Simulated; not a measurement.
# PBaSnH, PBE with spin-orbit coupling: a self-consistent calculation at fixed positions

Program: an electronic-structure code (development build), plane waves with its own PAW datasets. The cell is a known structure type with other elements put in, at an estimated volume. It was generated, and needn't be a real material.

## Input

Lengths are in Å, energies in eV and positions fractional. Keys for the starting density, mixing and convergence are left out.

```yaml
crystal:
  lattice:
    - [2.289595, 3.965691, 0.0]
    - [-2.289595, 3.965691, 0.0]
    - [0.0, 0.0, 5.513593]
  atoms:
    - { symbol: P, position: [0.6667, 0.6666, 0.5506] }
    - { symbol: Ba, position: [0.0, 0.0, 0.0] }
    - { symbol: Sn, position: [0.3333, 0.3334, 0.4463] }
    - { symbol: H, position: [0.6667, 0.6666, 0.883] }
kpoints:
  mp_grid: { grid: [5, 5, 3], shift: [0.0, 0.0, 0.0] }
magnetization:
  noncollinear: true
  spin_orbit: true
scf:
  occupations: { method: cold, width: 0.0989 }
hamiltonian:
  pseudopotentials: { kind: paw_fr }
  xc: pbe
basis:
  ecutwfc: 420
```

## Result

- Free energy: -12753.0106 eV per cell, -3188.2526 eV per atom (its zero depends on the PAW datasets)
- Energy extrapolated to zero smearing: -12753.0084 eV per cell
- Valence electrons: 30
- k-points at the start of the run: 24
- Spin: spinor wavefunctions, with every site's spin moment under 0.01 μB

Electrons near each atom are the smooth valence density's integral over a sphere (radii in Å: P 1.39, Ba 1.40, Sn 1.40, H 0.66). The spheres may overlap, only waves up to 11 Å⁻¹ are summed, and the values aren't ionic charges.

| Atom | Electrons |
|---|---|
| P 1 | 4.35 |
| Ba 2 | 7.35 |
| Sn 3 | 12.27 |
| H 4 | 0.61 |

Long-wave Fourier components of the smooth valence density, as its integral over the cell times exp(-iG·r), in electrons:

| h k l | d, Å | Re | Im |
|---|---|---|---|
| 0 0 1 | 5.514 | -6.93 | -2.11 |
| 0 1 0 | 3.966 | -1.73 | -5.56 |
| 1 1 0 | 3.966 | -1.72 | 5.56 |
| 1 0 0 | 3.966 | -1.72 | -5.56 |
| 0 1 1 | 3.219 | 5.17 | 6.77 |
| 0 1 -1 | 3.219 | 12.0 | 4.94 |
| 1 1 1 | 3.219 | 12.0 | -4.94 |
| 1 1 -1 | 3.219 | 5.16 | -6.77 |
| 1 0 1 | 3.219 | 5.16 | 6.77 |
| 1 0 -1 | 3.219 | 12.0 | 4.94 |
| 0 0 2 | 2.757 | 9.91 | 4.38 |
| 1 2 0 | 2.290 | 9.18 | 0.00 |
| 1 -1 0 | 2.290 | 9.18 | 0.00 |
| 2 1 0 | 2.290 | 9.18 | 0.00 |

This state isn't known to be the ground state.
